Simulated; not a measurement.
# Si2Ru3La, HSE06: a self-consistent calculation at fixed positions

Program: an electronic-structure code (development build), plane waves with its own PAW datasets. The cell is a known structure type with other elements put in, at an estimated volume. It was generated, and needn't be a real material.

## Input

Lengths are in Å, energies in eV and positions fractional. Keys for the starting density, mixing and convergence are left out.

```yaml
crystal:
  lattice:
    - [2.986953, 5.173551, 0.0]
    - [-2.986953, 5.173551, 0.0]
    - [0.0, 0.0, 3.203846]
  atoms:
    - { symbol: Si, position: [0.3333, 0.3334, 0.0] }
    - { symbol: Si, position: [0.6666, 0.6667, 0.0] }
    - { symbol: Ru, position: [0.5, 0.5, 0.5] }
    - { symbol: Ru, position: [0.5, 0.0, 0.5] }
    - { symbol: Ru, position: [0.0, 0.5, 0.5] }
    - { symbol: La, position: [0.0, 0.0, 0.0] }
kpoints:
  mp_grid: { grid: [2, 2, 4], shift: [0, 0, 0] }
magnetization:
  spin_polarized: false
scf:
  occupations: { method: fermi_dirac, width: 0.0304 }
hamiltonian:
  pseudopotentials: { kind: paw }
  xc: hse06
basis:
  ecutwfc: 420
```

## Result

The hybrid ran on the mesh above. Its free energy and density were then corrected to a 4×4×6 mesh, by adding the change that a PBE run showed between the two meshes.

- Free energy: -25173.2913 eV per cell, -4195.5486 eV per atom (its zero depends on the PAW datasets)
- Valence electrons: 67
- k-points at the start of the run: 9
- Spin: not polarised

Electrons near each atom are the smooth valence density's integral over a sphere (radii in Å: Si 1.40, Ru 1.40, La 1.40). The spheres may overlap, only waves up to 11 Å⁻¹ are summed, and the values aren't ionic charges.

| Atom | Electrons |
|---|---|
| Si 1 | 4.29 |
| Si 2 | 4.29 |
| Ru 3 | 15.50 |
| Ru 4 | 15.50 |
| Ru 5 | 15.50 |
| La 6 | 8.17 |

Long-wave Fourier components of the smooth valence density, as its integral over the cell times exp(-iG·r), in electrons:

| h k l | d, Å | Re | Im |
|---|---|---|---|
| 0 1 0 | 5.174 | -8.55 | 0.00 |
| 1 0 0 | 5.174 | -8.55 | 0.00 |
| 1 1 0 | 5.174 | -8.54 | 0.00 |
| 0 0 1 | 3.204 | -23.8 | 0.00 |
| 1 -1 0 | 2.987 | -3.86 | 0.00 |
| 1 2 0 | 2.987 | -3.86 | 0.00 |
| 2 1 0 | 2.987 | -3.86 | 0.00 |
| 0 1 1 | 2.724 | 11.3 | 0.00 |
| 0 1 -1 | 2.724 | 11.3 | 0.00 |
| 1 0 1 | 2.724 | 11.3 | 0.00 |
| 1 0 -1 | 2.724 | 11.3 | 0.00 |
| 1 1 1 | 2.724 | 11.3 | 0.00 |
| 1 1 -1 | 2.724 | 11.3 | 0.00 |
| 0 2 0 | 2.587 | 27.0 | 0.00 |

This state isn't known to be the ground state.
